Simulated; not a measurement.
# Ag2S4Ni2, r2SCAN +U: a self-consistent calculation at fixed positions

Program: an electronic-structure code (development build), plane waves with its own PAW datasets. The cell is a known structure type with other elements put in, then strained and with its atoms displaced. It was generated, and needn't be a real material.

## Input

Lengths are in Å, energies in eV and positions fractional. Keys for the starting density, mixing and convergence are left out.

```yaml
crystal:
  lattice:
    - [-0.046957, 5.677322, -0.021127]
    - [5.757018, -0.046957, 0.004694]
    - [2.850759, 2.834405, -5.148101]
  atoms:
    - { symbol: Ag, position: [0.994917, 0.988569, 0.006031] }
    - { symbol: Ag, position: [0.740064, 0.259345, 0.500338] }
    - { symbol: S, position: [0.365601, 0.422069, 0.741846] }
    - { symbol: S, position: [0.586993, 0.121348, 0.264762] }
    - { symbol: S, position: [0.852981, 0.801542, 0.771468] }
    - { symbol: S, position: [0.135838, 0.61662, 0.253657] }
    - { symbol: Ni, position: [0.511214, 0.494655, 0.001031] }
    - { symbol: Ni, position: [0.223259, 0.749143, 0.503729] }
kpoints:
  mp_grid: { grid: [4, 4, 4], shift: [0.0, 0.0, 0.0] }
magnetization:
  spin_polarized: true
scf:
  occupations: { method: fermi_dirac }
hamiltonian:
  pseudopotentials: { kind: paw }
  xc: r2scan
  hubbard: { projectors: atomic, sites: [{ species: Ni, l: d, u_eff: 4.28 }] }
basis:
  ecutwfc: 500
```

## Result

- Free energy: -30519.8792 eV per cell, -3814.9849 eV per atom (its zero depends on the PAW datasets)
- Energy extrapolated to zero smearing: -30519.8000 eV per cell
- Valence electrons: 98
- k-points at the start of the run: 36
- Spin: collinear
- Total spin moment of the cell: about 2.7 μB

Electrons near each atom are the smooth valence density's integral over a sphere (radii in Å: Ag 1.40, S 1.32, Ni 1.38). The spheres may overlap, only waves up to 11 Å⁻¹ are summed, and the values aren't ionic charges. The spin moments are the program's own, from other spheres that don't overlap.

| Atom | Electrons | Spin moment, μB |
|---|---|---|
| Ag 1 | 18.01 | -0.08 |
| Ag 2 | 18.07 | -0.10 |
| S 3 | 5.33 | -0.07 |
| S 4 | 5.38 | -0.09 |
| S 5 | 5.53 | 0.00 |
| S 6 | 5.40 | -0.06 |
| Ni 7 | 17.63 | 1.41 |
| Ni 8 | 17.52 | 1.50 |

Long-wave Fourier components of the smooth valence density, as its integral over the cell times exp(-iG·r), in electrons:

| h k l | d, Å | Re | Im |
|---|---|---|---|
| 0 0 1 | 5.140 | -0.14 | -0.33 |
| 0 1 0 | 5.026 | -3.50 | 2.50 |
| 0 1 1 | 5.019 | -1.12 | -1.23 |
| 1 0 1 | 4.985 | -1.49 | 1.85 |
| 1 0 0 | 4.954 | 0.74 | 1.22 |
| 1 -1 0 | 4.075 | -0.10 | -6.65 |
| 1 1 1 | 4.009 | 0.57 | -2.50 |
| 1 -1 1 | 3.204 | 53.9 | 12.0 |
| 1 -1 -1 | 3.183 | 54.4 | -8.37 |
| 1 1 2 | 3.168 | 54.2 | -9.80 |
| 1 1 0 | 3.155 | 51.6 | 13.9 |
| 0 1 -1 | 2.946 | 1.60 | 1.89 |
| 1 0 2 | 2.943 | -0.19 | 0.51 |
| 0 1 2 | 2.942 | -0.10 | 0.13 |

This state isn't known to be the ground state.
